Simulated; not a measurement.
# Pd7AuSe8, PBE: a self-consistent calculation at fixed positions

Program: an electronic-structure code (development build), plane waves with its own PAW datasets. The cell is a crystal's, with a point defect. It was generated, and needn't be a real material.

## Input

Lengths are in Å, energies in eV and positions fractional. Keys for the starting density, mixing and convergence are left out.

```yaml
crystal:
  lattice:
    - [6.717071, 0.025639, -0.018063]
    - [0.025639, 6.667749, 0.040045]
    - [-0.018624, 0.041291, 7.046978]
  atoms:
    - { symbol: Pd, position: [0.002722, 0.987171, 0.256451] }
    - { symbol: Pd, position: [0.012216, 0.976754, 0.754345] }
    - { symbol: Pd, position: [0.989896, 0.486591, 0.013076] }
    - { symbol: Pd, position: [0.490684, 0.982759, 0.512417] }
    - { symbol: Au, position: [0.472648, 0.248571, 0.001775] }
    - { symbol: Pd, position: [0.741651, 0.47649, 0.487] }
    - { symbol: Pd, position: [0.545215, 0.761833, 0.993418] }
    - { symbol: Pd, position: [0.2466, 0.505706, 0.499429] }
    - { symbol: Se, position: [0.183382, 0.307175, 0.202278] }
    - { symbol: Se, position: [0.666718, 0.203168, 0.714475] }
    - { symbol: Se, position: [0.7928, 0.674238, 0.221563] }
    - { symbol: Se, position: [0.324539, 0.794504, 0.712448] }
    - { symbol: Se, position: [0.783446, 0.669196, 0.7738] }
    - { symbol: Se, position: [0.308249, 0.795728, 0.291285] }
    - { symbol: Se, position: [0.191511, 0.332404, 0.788095] }
    - { symbol: Se, position: [0.68436, 0.206004, 0.287363] }
kpoints:
  mp_grid: { grid: [3, 3, 3], shift: [0.0, 0.0, 0.0] }
magnetization:
  spin_polarized: false
scf:
  occupations: { method: fermi_dirac }
  lower_state_search: "off"
hamiltonian:
  pseudopotentials: { kind: paw }
  xc: pbe
basis:
  ecutwfc: 420
```

## Result

- Free energy: -105713.8247 eV per cell, -6607.1140 eV per atom (its zero depends on the PAW datasets)
- Energy extrapolated to zero smearing: -105713.7587 eV per cell
- Valence electrons: 273
- k-points at the start of the run: 14
- Spin: not polarised

Electrons near each atom are the smooth valence density's integral over a sphere (radii in Å: Pd 1.40, Au 1.40, Se 1.40). The spheres may overlap, only waves up to 11 Å⁻¹ are summed, and the values aren't ionic charges.

| Atom | Electrons |
|---|---|
| Pd 1 | 17.31 |
| Pd 2 | 17.17 |
| Pd 3 | 17.77 |
| Pd 4 | 17.72 |
| Au 5 | 18.05 |
| Pd 6 | 17.57 |
| Pd 7 | 17.46 |
| Pd 8 | 17.41 |
| Se 9 | 15.41 |
| Se 10 | 15.22 |
| Se 11 | 15.42 |
| Se 12 | 15.42 |
| Se 13 | 15.28 |
| Se 14 | 15.22 |
| Se 15 | 15.30 |
| Se 16 | 15.24 |

Long-wave Fourier components of the smooth valence density, as its integral over the cell times exp(-iG·r), in electrons:

| h k l | d, Å | Re | Im |
|---|---|---|---|
| 0 0 1 | 7.046 | -0.73 | -0.54 |
| 1 0 0 | 6.717 | -7.15 | 0.94 |
| 0 1 0 | 6.667 | -8.39 | 0.96 |
| 1 0 -1 | 4.875 | 7.40 | 8.35 |
| 0 1 1 | 4.872 | -10.4 | -3.40 |
| 1 0 1 | 4.849 | 12.1 | -4.94 |
| 0 1 -1 | 4.814 | -4.75 | -6.24 |
| 1 1 0 | 4.750 | -17.1 | -5.66 |
| 1 -1 0 | 4.714 | -11.9 | -3.68 |
| 1 1 1 | 3.947 | -32.0 | -1.76 |
| 1 -1 -1 | 3.940 | 27.8 | 1.70 |
| 1 1 -1 | 3.930 | -27.7 | 2.11 |
| 1 -1 1 | 3.896 | 24.5 | 1.19 |
| 0 0 2 | 3.523 | -33.2 | -0.55 |

This state isn't known to be the ground state.
